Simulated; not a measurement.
# Sc4La2, PBE: a self-consistent calculation at fixed positions

Program: an electronic-structure code (development build), plane waves with its own PAW datasets. The cell is a known structure type with other elements put in, at an estimated volume. It was generated, and needn't be a real material.

## Input

Lengths are in Å, energies in eV and positions fractional. Keys for the starting density, mixing and convergence are left out.

```yaml
crystal:
  lattice:
    - [0.0, 4.208195, 4.208195]
    - [4.208195, 0.0, 4.208195]
    - [4.208195, 4.208195, 0.0]
  atoms:
    - { symbol: Sc, position: [0.625, 0.625, 0.625] }
    - { symbol: Sc, position: [0.125, 0.625, 0.625] }
    - { symbol: Sc, position: [0.625, 0.625, 0.125] }
    - { symbol: Sc, position: [0.625, 0.125, 0.625] }
    - { symbol: La, position: [0.0, 0.0, 0.0] }
    - { symbol: La, position: [0.25, 0.25, 0.25] }
kpoints:
  mp_grid: { grid: [4, 4, 4], shift: [0.0, 0.0, 0.0] }
magnetization:
  spin_polarized: false
scf:
  occupations: { method: fermi_dirac }
  lower_state_search: "off"
hamiltonian:
  pseudopotentials: { kind: paw }
  xc: pbe
basis:
  ecutwfc: 420
```

## Result

- Free energy: -21041.1583 eV per cell, -3506.8597 eV per atom (its zero depends on the PAW datasets)
- Energy extrapolated to zero smearing: -21040.8983 eV per cell
- Valence electrons: 66
- k-points at the start of the run: 8
- Spin: not polarised

Electrons near each atom are the smooth valence density's integral over a sphere (radii in Å: Sc 1.40, La 1.40). The spheres may overlap, only waves up to 11 Å⁻¹ are summed, and the values aren't ionic charges.

| Atom | Electrons |
|---|---|
| Sc 1 | 9.71 |
| Sc 2 | 9.71 |
| Sc 3 | 9.71 |
| Sc 4 | 9.71 |
| La 5 | 8.36 |
| La 6 | 8.36 |

Long-wave Fourier components of the smooth valence density, as its integral over the cell times exp(-iG·r), in electrons:

| h k l | d, Å | Re | Im |
|---|---|---|---|
| 0 0 1 | 4.859 | -5.00 | 5.00 |
| 0 1 0 | 4.859 | -5.00 | 5.00 |
| 1 0 0 | 4.859 | -5.00 | 5.00 |
| 1 1 1 | 4.859 | -5.00 | -5.00 |
| 0 1 -1 | 2.976 | 7.98 | 0.00 |
| 1 0 -1 | 2.976 | 7.98 | 0.00 |
| 1 1 2 | 2.976 | 7.98 | 0.00 |
| 1 2 1 | 2.976 | 7.98 | 0.00 |
| 1 -1 0 | 2.976 | 7.98 | 0.00 |
| 2 1 1 | 2.976 | 7.98 | 0.00 |
| 0 1 2 | 2.538 | 10.5 | 10.5 |
| 0 2 1 | 2.538 | 10.5 | 10.5 |
| 1 0 2 | 2.538 | 10.5 | 10.5 |
| 1 1 -1 | 2.538 | 10.5 | -10.5 |

This state isn't known to be the ground state.
